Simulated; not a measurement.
# Pt4Ni4, a composed functional: a self-consistent calculation at fixed positions

Program: an electronic-structure code (development build), plane waves with its own PAW datasets. The cell is a known structure type with other elements put in, at an estimated volume. It was generated, and needn't be a real material.

## Input

Lengths are in Å, energies in eV and positions fractional. Keys for the starting density, mixing and convergence are left out.

```yaml
crystal:
  lattice:
    - [4.541517, 0.0, 0.0]
    - [0.0, 4.541517, 0.0]
    - [0.0, 0.0, 4.541517]
  atoms:
    - { symbol: Pt, position: [0.842, 0.842, 0.842] }
    - { symbol: Pt, position: [0.658, 0.158, 0.342] }
    - { symbol: Pt, position: [0.342, 0.658, 0.158] }
    - { symbol: Pt, position: [0.158, 0.342, 0.658] }
    - { symbol: Ni, position: [0.135, 0.135, 0.135] }
    - { symbol: Ni, position: [0.365, 0.865, 0.635] }
    - { symbol: Ni, position: [0.635, 0.365, 0.865] }
    - { symbol: Ni, position: [0.865, 0.635, 0.365] }
kpoints:
  mp_grid: { grid: [2, 2, 2], shift: [0, 0, 0] }
magnetization:
  spin_polarized: false
scf:
  occupations: { method: gaussian, width: 0.0236 }
hamiltonian:
  pseudopotentials: { kind: paw }
  xc: { exchange: pbe, correlation: pbe, exx: { coeff: 0.123 } }
basis:
  ecutwfc: 420
```

## Result

The hybrid ran on the mesh above. Its free energy and density were then corrected to a 4×4×4 mesh, by adding the change that a PBE run showed between the two meshes.

- Free energy: -73442.1799 eV per cell, -9180.2725 eV per atom (its zero depends on the PAW datasets)
- Valence electrons: 144
- k-points at the start of the run: 4
- Spin: not polarised

Electrons near each atom are the smooth valence density's integral over a sphere (radii in Å: Pt 1.40, Ni 1.38). The spheres may overlap, only waves up to 11 Å⁻¹ are summed, and the values aren't ionic charges.

| Atom | Electrons |
|---|---|
| Pt 1 | 17.48 |
| Pt 2 | 17.48 |
| Pt 3 | 17.48 |
| Pt 4 | 17.48 |
| Ni 5 | 18.52 |
| Ni 6 | 18.52 |
| Ni 7 | 18.52 |
| Ni 8 | 18.52 |

Long-wave Fourier components of the smooth valence density, as the integral over the cell of the density times exp(-iG·r), in electrons:

| h k l | d, Å | Re | Im |
|---|---|---|---|
| 0 1 1 | 3.211 | 0.00 | -6.86 |
| 0 1 -1 | 3.211 | 0.00 | -6.86 |
| 1 0 1 | 3.211 | 0.00 | -6.86 |
| 1 0 -1 | 3.211 | 0.00 | 6.86 |
| 1 1 0 | 3.211 | 0.00 | -6.86 |
| 1 -1 0 | 3.211 | 0.00 | -6.86 |
| 1 1 1 | 2.622 | 20.8 | -0.74 |
| 1 1 -1 | 2.622 | 20.8 | 0.74 |
| 1 -1 1 | 2.622 | 20.8 | 0.74 |
| 1 -1 -1 | 2.622 | 20.8 | -0.74 |
| 0 0 2 | 2.271 | -18.3 | 0.00 |
| 0 2 0 | 2.271 | -18.3 | 0.00 |
| 2 0 0 | 2.271 | -18.3 | 0.00 |
| 0 1 2 | 2.031 | 0.00 | -14.9 |

This state isn't known to be the ground state. Spin polarisation was switched off, and a magnetic state may lie much lower.
